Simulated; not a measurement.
# Ho2In2Ag4, PBE: a self-consistent calculation at fixed positions

Program: an electronic-structure code (development build), plane waves with its own PAW datasets. The cell is strained, with displaced atoms. It was generated, and needn't be a real material.

## Input

Lengths are in Å, energies in eV and positions fractional. Keys for the starting density, mixing and convergence are left out.

```yaml
crystal:
  lattice:
    - [-7.067897, 3.593936, 3.584776]
    - [3.471173, 0.009073, 3.450151]
    - [3.430588, 3.337557, 0.049658]
  atoms:
    - { symbol: Ho, position: [0.994142, 0.021067, 0.020985], spin: 4.0 }
    - { symbol: Ho, position: [0.504688, 0.503241, 0.527435], spin: -4.0 }
    - { symbol: In, position: [0.257964, 0.747134, 0.7243] }
    - { symbol: In, position: [0.747047, 0.241258, 0.235233] }
    - { symbol: Ag, position: [0.106959, 0.354169, 0.367906] }
    - { symbol: Ag, position: [0.633007, 0.909867, 0.860532] }
    - { symbol: Ag, position: [0.382128, 0.155545, 0.10074] }
    - { symbol: Ag, position: [0.886309, 0.636632, 0.607493] }
kpoints:
  mp_grid: { grid: [3, 4, 5], shift: [0.0, 0.5, 0.5] }
magnetization:
  spin_polarized: true
scf:
  occupations: { method: fermi_dirac }
hamiltonian:
  pseudopotentials: { kind: paw }
  xc: pbe
basis:
  ecutwfc: 420
```

## Result

- Free energy: -64198.5226 eV per cell, -8024.8153 eV per atom (its zero depends on the PAW datasets)
- Energy extrapolated to zero smearing: -64198.3881 eV per cell
- Valence electrons: 144
- k-points at the start of the run: 30
- Spin: collinear
- Total spin moment of the cell: about 0.0 μB

Electrons near each atom are the smooth valence density's integral over a sphere (radii in Å: Ho 1.40, In 1.40, Ag 1.40). The spheres may overlap, only waves up to 11 Å⁻¹ are summed, and the values aren't ionic charges. The spin moments are the program's own, from other spheres that don't overlap.

| Atom | Electrons | Spin moment, μB |
|---|---|---|
| Ho 1 | 19.00 | 3.56 |
| Ho 2 | 18.95 | -3.55 |
| In 3 | 11.50 | 0.00 |
| In 4 | 11.55 | 0.00 |
| Ag 5 | 18.15 | 0.00 |
| Ag 6 | 18.18 | 0.00 |
| Ag 7 | 18.17 | 0.00 |
| Ag 8 | 18.17 | 0.00 |

Long-wave Fourier components of the smooth valence density, as its integral over the cell times exp(-iG·r), in electrons:

| h k l | d, Å | Re | Im |
|---|---|---|---|
| 1 0 0 | 8.214 | 1.49 | 3.09 |
| 1 -1 -1 | 4.159 | 0.08 | 4.54 |
| 0 1 0 | 4.132 | 2.36 | -6.79 |
| 2 0 0 | 4.107 | 18.6 | 1.08 |
| 0 0 1 | 4.035 | -0.67 | 1.52 |
| 0 1 1 | 3.978 | 11.8 | -10.6 |
| 1 -1 0 | 3.963 | 12.9 | 3.44 |
| 1 0 -1 | 3.900 | 8.37 | 7.87 |
| 2 -1 -1 | 3.490 | -10.1 | 5.72 |
| 1 1 0 | 3.469 | -7.60 | 3.80 |
| 1 0 1 | 3.396 | -9.12 | -7.21 |
| 1 1 1 | 3.191 | -3.79 | 4.50 |
| 2 -1 0 | 3.188 | -0.82 | 1.56 |
| 2 0 -1 | 3.167 | -2.14 | 4.42 |

This state isn't known to be the ground state. An open f shell has many self-consistent states, and a run often ends in a higher one.
